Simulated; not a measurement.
# Ge4Te4, r2SCAN: a self-consistent calculation at fixed positions

Program: an electronic-structure code (development build), plane waves with its own PAW datasets. The cell is a crystal's, with a point defect. It was generated, and needn't be a real material.

## Input

Lengths are in Å, energies in eV and positions fractional. Keys for the starting density, mixing and convergence are left out.

```yaml
crystal:
  lattice:
    - [7.515621, -0.132516, -0.009612]
    - [-0.070581, 3.795367, 0.000685]
    - [-0.007432, 0.000994, 5.703296]
  atoms:
    - { symbol: Ge, position: [0.064339, 0.247451, 0.825626] }
    - { symbol: Te, position: [0.429127, 0.762296, 0.32741] }
    - { symbol: Ge, position: [0.564278, 0.256622, 0.669175] }
    - { symbol: Ge, position: [0.936798, 0.737002, 0.168894] }
    - { symbol: Te, position: [0.167319, 0.231685, 0.370122] }
    - { symbol: Te, position: [0.326527, 0.762283, 0.869186] }
    - { symbol: Te, position: [0.665608, 0.246092, 0.118202] }
    - { symbol: Ge, position: [0.830426, 0.760981, 0.624182] }
kpoints:
  mp_grid: { grid: [3, 5, 3], shift: [0.0, 0.5, 0.0] }
magnetization:
  spin_polarized: false
scf:
  occupations: { method: fermi_dirac, width: 0.0716 }
  lower_state_search: "off"
hamiltonian:
  pseudopotentials: { kind: paw }
  xc: r2scan
basis:
  ecutwfc: 500
```

## Result

- Free energy: -45185.1453 eV per cell, -5648.1432 eV per atom (its zero depends on the PAW datasets)
- Energy extrapolated to zero smearing: -45185.1186 eV per cell
- Valence electrons: 120
- k-points at the start of the run: 23
- Spin: not polarised

Electrons near each atom are the smooth valence density's integral over a sphere (radii in Å: Ge 1.40, Te 1.40). The spheres may overlap, only waves up to 11 Å⁻¹ are summed, and the values aren't ionic charges.

| Atom | Electrons |
|---|---|
| Ge 1 | 12.90 |
| Te 2 | 14.34 |
| Ge 3 | 12.97 |
| Ge 4 | 12.95 |
| Te 5 | 14.32 |
| Te 6 | 14.28 |
| Te 7 | 14.29 |
| Ge 8 | 12.79 |

Long-wave Fourier components of the smooth valence density, as its integral over the cell times exp(-iG·r), in electrons:

| h k l | d, Å | Re | Im |
|---|---|---|---|
| 1 0 0 | 7.512 | -1.52 | -2.64 |
| 0 0 1 | 5.703 | 0.45 | -1.16 |
| 1 0 -1 | 4.548 | 4.26 | 0.69 |
| 1 0 1 | 4.537 | 3.42 | 0.93 |
| 0 1 0 | 3.793 | 2.84 | -0.03 |
| 2 0 0 | 3.756 | 6.32 | -0.30 |
| 1 -1 0 | 3.437 | -1.14 | -2.34 |
| 1 1 0 | 3.338 | 0.03 | -1.15 |
| 0 1 1 | 3.159 | 5.87 | -0.48 |
| 0 1 -1 | 3.158 | -7.95 | -0.25 |
| 2 0 -1 | 3.140 | -1.65 | -0.57 |
| 2 0 1 | 3.133 | 1.99 | -1.28 |
| 1 -1 -1 | 2.945 | -15.6 | -1.40 |
| 1 -1 1 | 2.942 | -17.7 | 0.84 |

This state isn't known to be the ground state.
